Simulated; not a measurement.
# TiO3Eu, r2SCAN: a self-consistent calculation at fixed positions

Program: an electronic-structure code (development build), plane waves with its own PAW datasets. The cell is a slab in vacuum. It was generated, and needn't be a real material.

## Input

Lengths are in Å, energies in eV and positions fractional. Keys for the starting density, mixing and convergence are left out.

```yaml
crystal:
  lattice:
    - [3.845471, 0.0, 0.0]
    - [-0.076192, -3.933977, 0.0]
    - [0.0, 0.0, 14.951393]
  atoms:
    - { symbol: Ti, position: [0.468294, 0.462022, 0.059108], spin: 1.0 }
    - { symbol: O, position: [0.476562, 0.494211, 0.200019], spin: 0.0 }
    - { symbol: O, position: [0.976299, 0.456452, 0.057773], spin: 0.0 }
    - { symbol: O, position: [0.508778, 0.970253, 0.07754], spin: 0.0 }
    - { symbol: Eu, position: [0.023134, 0.948754, 0.198113], spin: -7.0 }
kpoints:
  mp_grid: { grid: [5, 5, 1], shift: [0.0, 0.0, 0.0] }
magnetization:
  spin_polarized: true
scf:
  occupations: { method: gaussian, width: 0.045 }
hamiltonian:
  pseudopotentials: { kind: paw }
  xc: r2scan
basis:
  ecutwfc: 500
```

## Result

- Free energy: -12996.6264 eV per cell, -2599.3253 eV per atom (its zero depends on the PAW datasets)
- Energy extrapolated to zero smearing: -12996.6256 eV per cell
- Valence electrons: 47
- k-points at the start of the run: 13
- Spin: collinear
- Total spin moment of the cell: about -7.0 μB

Electrons near each atom are the smooth valence density's integral over a sphere (radii in Å: Ti 1.40, O 0.95, Eu 1.40). The spheres may overlap, only waves up to 11 Å⁻¹ are summed, and the values aren't ionic charges. The spin moments are the program's own, from other spheres that don't overlap.

| Atom | Electrons | Spin moment, μB |
|---|---|---|
| Ti 1 | 11.49 | -0.10 |
| O 2 | 5.59 | 0.06 |
| O 3 | 5.73 | 0.02 |
| O 4 | 5.71 | 0.03 |
| Eu 5 | 14.74 | -6.67 |

Long-wave Fourier components of the smooth valence density, as its integral over the cell times exp(-iG·r), in electrons:

| h k l | d, Å | Re | Im |
|---|---|---|---|
| 0 0 1 | 14.951 | 28.9 | -30.4 |
| 0 0 2 | 7.476 | -1.22 | -28.7 |
| 0 0 3 | 4.984 | -8.31 | -8.27 |
| 0 1 0 | 3.934 | -2.09 | 1.12 |
| 1 0 0 | 3.845 | -1.79 | -3.05 |
| 0 1 1 | 3.804 | -3.09 | -4.23 |
| 0 1 -1 | 3.804 | -8.13 | 1.95 |
| 0 0 4 | 3.738 | 4.14 | -2.08 |
| 1 0 1 | 3.724 | -7.56 | -3.57 |
| 1 0 -1 | 3.724 | -2.56 | 0.95 |
| 0 1 2 | 3.481 | -9.94 | -3.52 |
| 0 1 -2 | 3.481 | -11.2 | -5.36 |
| 1 0 2 | 3.419 | -10.9 | 3.81 |
| 1 0 -2 | 3.419 | -7.38 | -0.98 |

This state isn't known to be the ground state.
